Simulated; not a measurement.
# Sn2Lu2Ag2, PBE: a self-consistent calculation at fixed positions

Program: an electronic-structure code (development build), plane waves with its own PAW datasets. The cell matches entry 7209347 of the Crystallography Open Database, at 0.983 times its volume per atom.

## Input

Lengths are in Å, energies in eV and positions fractional. Keys for the starting density, mixing and convergence are left out.

```yaml
crystal:
  lattice:
    - [4.608403, 0.0, 0.0]
    - [-2.304202, 3.990997, 0.0]
    - [0.0, 0.0, 7.190501]
  atoms:
    - { symbol: Sn, position: [0.3333, 0.6667, 0.279] }
    - { symbol: Sn, position: [0.6666, 0.3333, 0.779] }
    - { symbol: Lu, position: [0.0, 0.0, 0.0] }
    - { symbol: Lu, position: [0.0, 0.0, 0.5] }
    - { symbol: Ag, position: [0.3333, 0.6667, 0.685] }
    - { symbol: Ag, position: [0.6666, 0.3333, 0.185] }
kpoints:
  mp_grid: { grid: [5, 5, 3], shift: [0.0, 0.0, 0.5] }
magnetization:
  spin_polarized: false
scf:
  occupations: { method: fermi_dirac, width: 0.0386 }
  lower_state_search: "off"
hamiltonian:
  pseudopotentials: { kind: paw }
  xc: pbe
basis:
  ecutwfc: 420
```

## Result

- Free energy: -56697.3007 eV per cell, -9449.5501 eV per atom (its zero depends on the PAW datasets)
- Energy extrapolated to zero smearing: -56697.2962 eV per cell
- Valence electrons: 116
- k-points at the start of the run: 24
- Spin: not polarised

Electrons near each atom are the smooth valence density's integral over a sphere (radii in Å: Sn 1.40, Lu 1.40, Ag 1.40). The spheres may overlap, only waves up to 11 Å⁻¹ are summed, and the values aren't ionic charges.

| Atom | Electrons |
|---|---|
| Sn 1 | 12.45 |
| Sn 2 | 12.45 |
| Lu 3 | 22.84 |
| Lu 4 | 22.84 |
| Ag 5 | 18.26 |
| Ag 6 | 18.26 |

Long-wave Fourier components of the smooth valence density, as its integral over the cell times exp(-iG·r), in electrons:

| h k l | d, Å | Re | Im |
|---|---|---|---|
| 0 1 0 | 3.991 | 14.4 | 0.00 |
| 1 0 0 | 3.991 | 14.4 | -0.01 |
| 1 -1 0 | 3.991 | 14.4 | -0.01 |
| 0 0 2 | 3.595 | 0.67 | -13.9 |
| 0 1 1 | 3.490 | -6.42 | -12.5 |
| 0 1 -1 | 3.490 | 6.42 | -12.5 |
| 1 0 1 | 3.490 | 6.41 | 12.5 |
| 1 0 -1 | 3.490 | -6.42 | 12.5 |
| 1 -1 1 | 3.490 | -6.41 | -12.5 |
| 1 -1 -1 | 3.490 | 6.42 | -12.5 |
| 0 1 2 | 2.671 | 46.5 | 5.73 |
| 0 1 -2 | 2.671 | 46.5 | -5.73 |
| 1 0 2 | 2.671 | 46.5 | 5.73 |
| 1 0 -2 | 2.671 | 46.5 | -5.72 |

This state isn't known to be the ground state.
